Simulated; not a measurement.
# Cd8V2, a composed functional: a self-consistent calculation at fixed positions

Program: an electronic-structure code (development build), plane waves with its own PAW datasets. The cell is a known structure type with other elements put in, at an estimated volume. It was generated, and needn't be a real material.

## Input

Lengths are in Å, energies in eV and positions fractional. Keys for the starting density, mixing and convergence are left out.

```yaml
crystal:
  lattice:
    - [-3.943123, 3.943123, 3.555693]
    - [3.943123, -3.943123, 3.555693]
    - [3.943123, 3.943123, -3.555693]
  atoms:
    - { symbol: Cd, position: [0.361, 0.804, 0.557] }
    - { symbol: Cd, position: [0.804, 0.747, 0.443] }
    - { symbol: Cd, position: [0.747, 0.804, 0.943] }
    - { symbol: Cd, position: [0.804, 0.361, 0.057] }
    - { symbol: Cd, position: [0.639, 0.196, 0.443] }
    - { symbol: Cd, position: [0.196, 0.639, 0.943] }
    - { symbol: Cd, position: [0.253, 0.196, 0.057] }
    - { symbol: Cd, position: [0.196, 0.253, 0.557] }
    - { symbol: V, position: [0.125, 0.875, 0.25] }
    - { symbol: V, position: [0.875, 0.125, 0.75] }
kpoints:
  mp_grid: { grid: [4, 4, 3], shift: [0.0, 0.0, 0.5] }
magnetization:
  spin_polarized: false
scf:
  occupations: { method: methfessel_paxton, width: 0.0293 }
  lower_state_search: "off"
hamiltonian:
  pseudopotentials: { kind: paw }
  xc:
    exchange: { pbe: { weight: 1.0, kappa: 0.64, mu: 0.1155 } }
    correlation: pbesol
basis:
  ecutwfc: 420
```

## Result

- Free energy: -71164.8472 eV per cell, -7116.4847 eV per atom (its zero depends on the PAW datasets)
- Energy extrapolated to zero smearing: -71164.8472 eV per cell
- Valence electrons: 186
- k-points at the start of the run: 17
- Spin: not polarised

Electrons near each atom are the smooth valence density's integral over a sphere (radii in Å: Cd 1.40, V 1.40). The spheres may overlap, only waves up to 11 Å⁻¹ are summed, and the values aren't ionic charges.

| Atom | Electrons |
|---|---|
| Cd 1 | 18.84 |
| Cd 2 | 18.84 |
| Cd 3 | 18.84 |
| Cd 4 | 18.84 |
| Cd 5 | 18.84 |
| Cd 6 | 18.84 |
| Cd 7 | 18.84 |
| Cd 8 | 18.84 |
| V 9 | 12.43 |
| V 10 | 12.43 |

Long-wave Fourier components of the smooth valence density, as its integral over the cell times exp(-iG·r), in electrons:

| h k l | d, Å | Re | Im |
|---|---|---|---|
| 0 1 0 | 5.281 | 15.9 | 0.00 |
| 0 1 -1 | 5.281 | -15.9 | 0.00 |
| 1 0 0 | 5.281 | 15.9 | 0.00 |
| 1 0 -1 | 5.281 | 15.9 | 0.00 |
| 1 -1 -1 | 3.943 | 35.0 | 0.00 |
| 1 -1 1 | 3.943 | -35.0 | 0.00 |
| 0 1 1 | 3.160 | -20.1 | 0.00 |
| 1 -2 0 | 3.160 | 20.1 | 0.00 |
| 1 -2 1 | 3.160 | 20.1 | 0.00 |
| 0 1 -2 | 3.160 | 20.1 | 0.00 |
| 1 0 1 | 3.160 | 20.1 | 0.00 |
| 1 0 -2 | 3.160 | 20.1 | 0.00 |
| 2 -1 0 | 3.160 | 20.1 | 0.00 |
| 2 -1 -1 | 3.160 | -20.1 | 0.00 |

This state isn't known to be the ground state.
